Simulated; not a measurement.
# AgSbLi2, PBE with spin-orbit coupling: a self-consistent calculation at fixed positions

Program: an electronic-structure code (development build), plane waves with its own PAW datasets. The cell matches entry 1509445 of the Crystallography Open Database, at 0.982 times its volume per atom.

## Input

Lengths are in Å, energies in eV and positions fractional. Keys for the starting density, mixing and convergence are left out.

```yaml
crystal:
  lattice:
    - [0.0, 3.272107, 3.272107]
    - [3.272107, 0.0, 3.272107]
    - [3.272107, 3.272107, 0.0]
  atoms:
    - { symbol: Ag, position: [0.75, 0.75, 0.75] }
    - { symbol: Sb, position: [0.0, 0.0, 0.0] }
    - { symbol: Li, position: [0.25, 0.25, 0.25] }
    - { symbol: Li, position: [0.5, 0.5, 0.5] }
kpoints:
  mp_grid: { grid: [5, 5, 5], shift: [0.0, 0.0, 0.0] }
magnetization:
  noncollinear: true
  spin_orbit: true
scf:
  occupations: { method: fermi_dirac, width: 0.1183 }
hamiltonian:
  pseudopotentials: { kind: paw_fr }
  xc: pbe
basis:
  ecutwfc: 420
```

## Result

- Free energy: -14490.9527 eV per cell, -3622.7382 eV per atom (its zero depends on the PAW datasets)
- Energy extrapolated to zero smearing: -14490.9466 eV per cell
- Valence electrons: 40
- k-points at the start of the run: 10
- Spin: spinor wavefunctions, with every site's spin moment under 0.01 μB

Electrons near each atom are the smooth valence density's integral over a sphere (radii in Å: Ag 1.40, Sb 1.40, Li 1.40). The spheres may overlap, only waves up to 11 Å⁻¹ are summed, and the values aren't ionic charges.

| Atom | Electrons |
|---|---|
| Ag 1 | 18.13 |
| Sb 2 | 13.23 |
| Li 3 | 2.73 |
| Li 4 | 2.62 |

Long-wave Fourier components of the smooth valence density, as its integral over the cell times exp(-iG·r), in electrons:

| h k l | d, Å | Re | Im |
|---|---|---|---|
| 0 0 1 | 3.778 | 8.48 | 12.4 |
| 0 1 0 | 3.778 | 8.48 | 12.4 |
| 1 0 0 | 3.778 | 8.48 | 12.4 |
| 1 1 1 | 3.778 | 8.48 | -12.4 |
| 0 1 1 | 3.272 | -3.86 | 0.00 |
| 1 0 1 | 3.272 | -3.86 | 0.00 |
| 1 1 0 | 3.272 | -3.86 | 0.00 |
| 1 2 1 | 2.314 | 20.0 | 0.00 |
| 2 1 1 | 2.314 | 20.0 | 0.00 |
| 0 1 -1 | 2.314 | 20.0 | 0.00 |
| 1 0 -1 | 2.314 | 20.0 | 0.00 |
| 1 1 2 | 2.314 | 20.0 | 0.00 |
| 1 -1 0 | 2.314 | 20.0 | 0.00 |
| 0 2 1 | 1.973 | 4.23 | -6.69 |

This state isn't known to be the ground state.
